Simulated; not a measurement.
# Ge2Ni2Co2, r2SCAN: a self-consistent calculation at fixed positions

Program: an electronic-structure code (development build), plane waves with its own PAW datasets. The cell is a known structure type with other elements put in, at an estimated volume. It was generated, and needn't be a real material.

## Input

Lengths are in Å, energies in eV and positions fractional. Keys for the starting density, mixing and convergence are left out.

```yaml
crystal:
  lattice:
    - [1.93293, 3.347928, 0.0]
    - [-1.93293, 3.347928, 0.0]
    - [0.0, 0.0, 4.886747]
  atoms:
    - { symbol: Ge, position: [0.3333, 0.3334, 0.25] }
    - { symbol: Ge, position: [0.6666, 0.6667, 0.75] }
    - { symbol: Ni, position: [0.3333, 0.3334, 0.75] }
    - { symbol: Ni, position: [0.6666, 0.6667, 0.25] }
    - { symbol: Co, position: [0.0, 0.0, 0.0] }
    - { symbol: Co, position: [0.0, 0.0, 0.5] }
kpoints:
  mp_grid: { grid: [5, 5, 4], shift: [0.0, 0.0, 0.5] }
magnetization:
  spin_polarized: false
scf:
  occupations: { method: fermi_dirac }
  lower_state_search: "off"
hamiltonian:
  pseudopotentials: { kind: paw }
  xc: r2scan
basis:
  ecutwfc: 500
```

## Result

- Free energy: -30559.6211 eV per cell, -5093.2702 eV per atom (its zero depends on the PAW datasets)
- Energy extrapolated to zero smearing: -30559.5522 eV per cell
- Valence electrons: 98
- k-points at the start of the run: 18
- Spin: not polarised

Electrons near each atom are the smooth valence density's integral over a sphere (radii in Å: Ge 1.40, Ni 1.38, Co 1.39). The spheres may overlap, only waves up to 11 Å⁻¹ are summed, and the values aren't ionic charges.

| Atom | Electrons |
|---|---|
| Ge 1 | 13.76 |
| Ge 2 | 13.76 |
| Ni 3 | 18.50 |
| Ni 4 | 18.50 |
| Co 5 | 17.27 |
| Co 6 | 17.27 |

Long-wave Fourier components of the smooth valence density, as its integral over the cell times exp(-iG·r), in electrons:

| h k l | d, Å | Re | Im |
|---|---|---|---|
| 1 0 0 | 3.348 | 2.07 | -0.01 |
| 0 1 0 | 3.348 | 2.07 | 0.01 |
| 1 1 0 | 3.348 | 2.09 | 0.00 |
| 1 0 1 | 2.762 | 6.75 | 0.00 |
| 1 0 -1 | 2.762 | -6.75 | 0.00 |
| 0 1 1 | 2.762 | 6.75 | 0.00 |
| 0 1 -1 | 2.762 | -6.75 | 0.00 |
| 1 1 1 | 2.762 | -6.75 | 0.00 |
| 1 1 -1 | 2.762 | 6.75 | 0.00 |
| 0 0 2 | 2.443 | -19.0 | 0.00 |
| 0 1 2 | 1.974 | 36.5 | -0.01 |
| 0 1 -2 | 1.974 | 36.5 | -0.01 |
| 1 0 2 | 1.974 | 36.5 | 0.01 |
| 1 0 -2 | 1.974 | 36.5 | 0.01 |

This state isn't known to be the ground state.
